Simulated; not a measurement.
# Pd4F8, LDA with spin-orbit coupling: a self-consistent calculation at fixed positions

Program: an electronic-structure code (development build), plane waves with its own PAW datasets. The cell is strained, with displaced atoms. It was generated, and needn't be a real material.

## Input

Lengths are in Å, energies in eV and positions fractional. Keys for the starting density, mixing and convergence are left out.

```yaml
crystal:
  lattice:
    - [5.306114, 0.011865, 0.04784]
    - [0.011865, 5.309997, -0.018503]
    - [0.04784, -0.018503, 5.320254]
  atoms:
    - { symbol: Pd, position: [0.002544, 0.019742, 0.004081] }
    - { symbol: Pd, position: [0.50564, 0.000809, 0.498218] }
    - { symbol: Pd, position: [0.497852, 0.498854, 0.998402] }
    - { symbol: Pd, position: [0.991629, 0.497862, 0.49042] }
    - { symbol: F, position: [0.344031, 0.344979, 0.329605] }
    - { symbol: F, position: [0.167068, 0.65732, 0.847732] }
    - { symbol: F, position: [0.831587, 0.147536, 0.650139] }
    - { symbol: F, position: [0.652109, 0.836998, 0.15913] }
    - { symbol: F, position: [0.660816, 0.650619, 0.654831] }
    - { symbol: F, position: [0.839666, 0.343353, 0.150633] }
    - { symbol: F, position: [0.159236, 0.834653, 0.333279] }
    - { symbol: F, position: [0.327384, 0.1571, 0.834457] }
kpoints:
  mp_grid: { grid: [4, 4, 4], shift: [0.0, 0.5, 0.0] }
magnetization:
  noncollinear: true
  spin_orbit: true
scf:
  occupations: { method: fermi_dirac }
hamiltonian:
  pseudopotentials: { kind: paw_fr }
  xc: lda
basis:
  ecutwfc: 420
```

## Result

- Free energy: -33726.0241 eV per cell, -2810.5020 eV per atom (its zero depends on the PAW datasets)
- Energy extrapolated to zero smearing: -33725.8932 eV per cell
- Valence electrons: 128
- k-points at the start of the run: 32
- Spin: spinor wavefunctions, with every site's spin moment under 0.01 μB

Electrons near each atom are the smooth valence density's integral over a sphere (radii in Å: Pd 1.40, F 0.96). The spheres may overlap, only waves up to 11 Å⁻¹ are summed, and the values aren't ionic charges.

| Atom | Electrons |
|---|---|
| Pd 1 | 17.05 |
| Pd 2 | 17.03 |
| Pd 3 | 17.06 |
| Pd 4 | 16.99 |
| F 5 | 6.63 |
| F 6 | 6.61 |
| F 7 | 6.63 |
| F 8 | 6.62 |
| F 9 | 6.63 |
| F 10 | 6.65 |
| F 11 | 6.61 |
| F 12 | 6.63 |

Long-wave Fourier components of the smooth valence density, as the integral over the cell of the density times exp(-iG·r), in electrons:

| h k l | d, Å | Re | Im |
|---|---|---|---|
| 0 0 1 | 5.319 | 0.51 | -1.84 |
| 0 1 0 | 5.310 | -0.57 | -1.80 |
| 1 0 0 | 5.305 | -0.45 | 0.59 |
| 1 0 1 | 3.791 | 0.31 | -3.56 |
| 0 1 -1 | 3.771 | -1.06 | -2.13 |
| 1 1 0 | 3.762 | 0.54 | -1.99 |
| 0 1 1 | 3.745 | -0.23 | -0.68 |
| 1 -1 0 | 3.744 | 0.06 | 1.65 |
| 1 0 -1 | 3.723 | 0.45 | -1.73 |
| 1 -1 1 | 3.088 | 39.9 | 2.65 |
| 1 1 1 | 3.083 | 40.2 | -1.26 |
| 1 1 -1 | 3.060 | 39.5 | -2.27 |
| 1 -1 -1 | 3.037 | 39.3 | 0.41 |
| 0 0 2 | 2.660 | 25.2 | 0.08 |

This state isn't known to be the ground state.
